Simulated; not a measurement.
# MgAlF5, a composed functional: a self-consistent calculation at fixed positions

Program: an electronic-structure code (development build), plane waves with its own PAW datasets. The cell is a known structure type with other elements put in, at an estimated volume, with no exact symmetry. It was generated, and needn't be a real material.

## Input

Lengths are in Å, energies in eV and positions fractional. Keys for the starting density, mixing and convergence are left out.

```yaml
crystal:
  lattice:
    - [-0.00428606, -0.03628968, 3.60329554]
    - [3.7304207, -3.1480634, 1.82860937]
    - [3.70185696, 3.10907075, -1.83740106]
  atoms:
    - { symbol: Mg, position: [0.976267, 0.9963, 0.008597] }
    - { symbol: Al, position: [0.999225, 0.492695, 0.493125] }
    - { symbol: F, position: [0.007026, 0.73865, 0.742127] }
    - { symbol: F, position: [0.969122, 0.264501, 0.256031] }
    - { symbol: F, position: [0.486788, 0.503598, 0.488511] }
    - { symbol: F, position: [0.714343, 0.787182, 0.205413] }
    - { symbol: F, position: [0.29158, 0.211657, 0.784366] }
kpoints:
  mp_grid: { grid: [6, 4, 4], shift: [0.5, 0.0, 0.0] }
magnetization:
  spin_polarized: false
scf:
  occupations: { method: cold, width: 0.0449 }
  lower_state_search: "off"
hamiltonian:
  pseudopotentials: { kind: paw }
  xc: { exchange: r2scan, correlation: pbesol }
basis:
  ecutwfc: 500
```

## Result

- Free energy: -6539.4814 eV per cell, -934.2116 eV per atom (its zero depends on the PAW datasets)
- Energy extrapolated to zero smearing: -6539.4814 eV per cell
- Valence electrons: 48
- k-points at the start of the run: 48
- Spin: not polarised

Electrons near each atom are the smooth valence density's integral over a sphere (radii in Å: Mg 1.40, Al 1.40, F 0.96). The spheres may overlap, only waves up to 11 Å⁻¹ are summed, and the values aren't ionic charges.

| Atom | Electrons |
|---|---|
| Mg 1 | 9.26 |
| Al 2 | 4.88 |
| F 3 | 6.83 |
| F 4 | 6.86 |
| F 5 | 6.88 |
| F 6 | 6.83 |
| F 7 | 6.83 |

Long-wave Fourier components of the smooth valence density, as its integral over the cell times exp(-iG·r), in electrons:

| h k l | d, Å | Re | Im |
|---|---|---|---|
| 0 1 0 | 4.795 | 2.45 | 0.32 |
| 0 0 1 | 4.745 | 3.09 | -0.83 |
| 0 1 1 | 3.716 | 14.3 | 0.63 |
| 1 0 -1 | 3.245 | -1.08 | 2.03 |
| 1 1 0 | 3.239 | 1.25 | 1.80 |
| 1 1 -1 | 3.145 | 10.3 | 2.49 |
| 0 1 -1 | 3.110 | 14.5 | 0.14 |
| 1 0 0 | 3.091 | 10.3 | 1.49 |
| 1 2 0 | 2.404 | -10.2 | 0.59 |
| 0 2 0 | 2.397 | -6.75 | 0.24 |
| 1 0 -2 | 2.397 | -10.3 | 1.52 |
| 1 -1 -1 | 2.385 | -9.86 | 0.36 |
| 0 0 2 | 2.373 | -6.72 | -0.64 |
| 1 1 1 | 2.368 | -10.2 | -0.57 |

This state isn't known to be the ground state.
